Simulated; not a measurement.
# Cs2H6B6, PBE: a self-consistent calculation at fixed positions

Program: an electronic-structure code (development build), plane waves with its own PAW datasets. The cell is strained, with displaced atoms. It was generated, and needn't be a real material.

## Input

Lengths are in Å, energies in eV and positions fractional. Keys for the starting density, mixing and convergence are left out.

```yaml
crystal:
  lattice:
    - [-0.060323, 4.570861, 4.785766]
    - [4.627053, -0.07798, 4.803423]
    - [4.556163, 4.517628, -0.00709]
  atoms:
    - { symbol: Cs, position: [0.244996, 0.244514, 0.256814] }
    - { symbol: Cs, position: [0.758312, 0.757107, 0.734864] }
    - { symbol: H, position: [0.771001, 0.245641, 0.245192] }
    - { symbol: H, position: [0.232486, 0.750789, 0.262713] }
    - { symbol: H, position: [0.258421, 0.747644, 0.754718] }
    - { symbol: H, position: [0.764583, 0.245562, 0.748795] }
    - { symbol: H, position: [0.244, 0.254388, 0.767068] }
    - { symbol: H, position: [0.749657, 0.75268, 0.257103] }
    - { symbol: B, position: [0.863449, 0.129018, 0.12823] }
    - { symbol: B, position: [0.118681, 0.875733, 0.115292] }
    - { symbol: B, position: [0.11392, 0.876007, 0.878271] }
    - { symbol: B, position: [0.865475, 0.139067, 0.865497] }
    - { symbol: B, position: [0.129727, 0.123439, 0.865635] }
    - { symbol: B, position: [0.876186, 0.877694, 0.118022] }
kpoints:
  mp_grid: { grid: [4, 4, 4], shift: [0.0, 0.5, 0.5] }
magnetization:
  spin_polarized: false
scf:
  occupations: { method: fermi_dirac }
  lower_state_search: "off"
hamiltonian:
  pseudopotentials: { kind: paw }
  xc: pbe
basis:
  ecutwfc: 420
```

## Result

- Free energy: -12374.8167 eV per cell, -883.9155 eV per atom (its zero depends on the PAW datasets)
- Energy extrapolated to zero smearing: -12374.8167 eV per cell
- Valence electrons: 42
- k-points at the start of the run: 32
- Spin: not polarised

Electrons near each atom are the smooth valence density's integral over a sphere (radii in Å: Cs 1.40, H 0.66, B 1.15). The spheres may overlap, only waves up to 11 Å⁻¹ are summed, and the values aren't ionic charges.

| Atom | Electrons |
|---|---|
| Cs 1 | 6.70 |
| Cs 2 | 6.70 |
| H 3 | 0.87 |
| H 4 | 0.78 |
| H 5 | 0.80 |
| H 6 | 0.96 |
| H 7 | 0.79 |
| H 8 | 0.77 |
| B 9 | 3.90 |
| B 10 | 4.07 |
| B 11 | 4.08 |
| B 12 | 4.01 |
| B 13 | 3.74 |
| B 14 | 3.94 |

Long-wave Fourier components of the smooth valence density, as its integral over the cell times exp(-iG·r), in electrons:

| h k l | d, Å | Re | Im |
|---|---|---|---|
| 0 1 0 | 5.452 | 10.8 | -0.22 |
| 1 0 0 | 5.425 | 11.1 | 0.34 |
| 0 0 1 | 5.339 | 9.44 | 0.28 |
| 1 1 1 | 5.328 | 10.3 | 0.43 |
| 1 1 0 | 4.798 | -0.22 | 0.36 |
| 0 1 1 | 4.620 | -0.25 | -0.21 |
| 1 0 1 | 4.582 | -0.24 | 0.00 |
| 1 2 1 | 3.332 | 9.11 | 0.31 |
| 1 0 -1 | 3.325 | 8.97 | -0.23 |
| 0 1 -1 | 3.322 | 8.88 | -0.29 |
| 2 1 1 | 3.305 | 8.99 | 0.23 |
| 1 -1 0 | 3.301 | 8.70 | 0.11 |
| 1 1 2 | 3.208 | 8.44 | 0.47 |
| 1 2 0 | 2.885 | 0.94 | 0.04 |

This state isn't known to be the ground state.
